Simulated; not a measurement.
# BaZn, r2SCAN: a self-consistent calculation at fixed positions

Program: an electronic-structure code (development build), plane waves with its own PAW datasets. The cell is a known structure type with other elements put in, at an estimated volume. It was generated, and needn't be a real material.

## Input

Lengths are in Å, energies in eV and positions fractional. Keys for the starting density, mixing and convergence are left out.

```yaml
crystal:
  lattice:
    - [3.881625, 0.0, 0.0]
    - [0.0, 3.881625, 0.0]
    - [0.0, 0.0, 3.881625]
  atoms:
    - { symbol: Ba, position: [0.0, 0.0, 0.0] }
    - { symbol: Zn, position: [0.5, 0.5, 0.5] }
kpoints:
  mp_grid: { grid: [5, 5, 5], shift: [0.5, 0.5, 0.5] }
magnetization:
  spin_polarized: false
scf:
  occupations: { method: fermi_dirac, width: 0.0269 }
  lower_state_search: "off"
hamiltonian:
  pseudopotentials: { kind: paw }
  xc: r2scan
basis:
  ecutwfc: 500
```

## Result

- Free energy: -9290.3146 eV per cell, -4645.1573 eV per atom (its zero depends on the PAW datasets)
- Energy extrapolated to zero smearing: -9290.3081 eV per cell
- Valence electrons: 22
- k-points at the start of the run: 10
- Spin: not polarised

Electrons near each atom are the smooth valence density's integral over a sphere (radii in Å: Ba 1.40, Zn 1.40). The spheres may overlap, only waves up to 11 Å⁻¹ are summed, and the values aren't ionic charges.

| Atom | Electrons |
|---|---|
| Ba 1 | 7.41 |
| Zn 2 | 11.18 |

Long-wave Fourier components of the smooth valence density, as its integral over the cell times exp(-iG·r), in electrons:

| h k l | d, Å | Re | Im |
|---|---|---|---|
| 0 0 1 | 3.882 | -4.61 | 0.00 |
| 0 1 0 | 3.882 | -4.61 | 0.00 |
| 1 0 0 | 3.882 | -4.61 | 0.00 |
| 0 1 1 | 2.745 | 10.8 | 0.00 |
| 0 1 -1 | 2.745 | 10.8 | 0.00 |
| 1 0 1 | 2.745 | 10.8 | 0.00 |
| 1 0 -1 | 2.745 | 10.8 | 0.00 |
| 1 1 0 | 2.745 | 10.8 | 0.00 |
| 1 -1 0 | 2.745 | 10.8 | 0.00 |
| 1 1 1 | 2.241 | -5.25 | 0.00 |
| 1 1 -1 | 2.241 | -5.25 | 0.00 |
| 1 -1 1 | 2.241 | -5.25 | 0.00 |
| 1 -1 -1 | 2.241 | -5.25 | 0.00 |
| 0 0 2 | 1.941 | 6.99 | 0.00 |

This state isn't known to be the ground state.
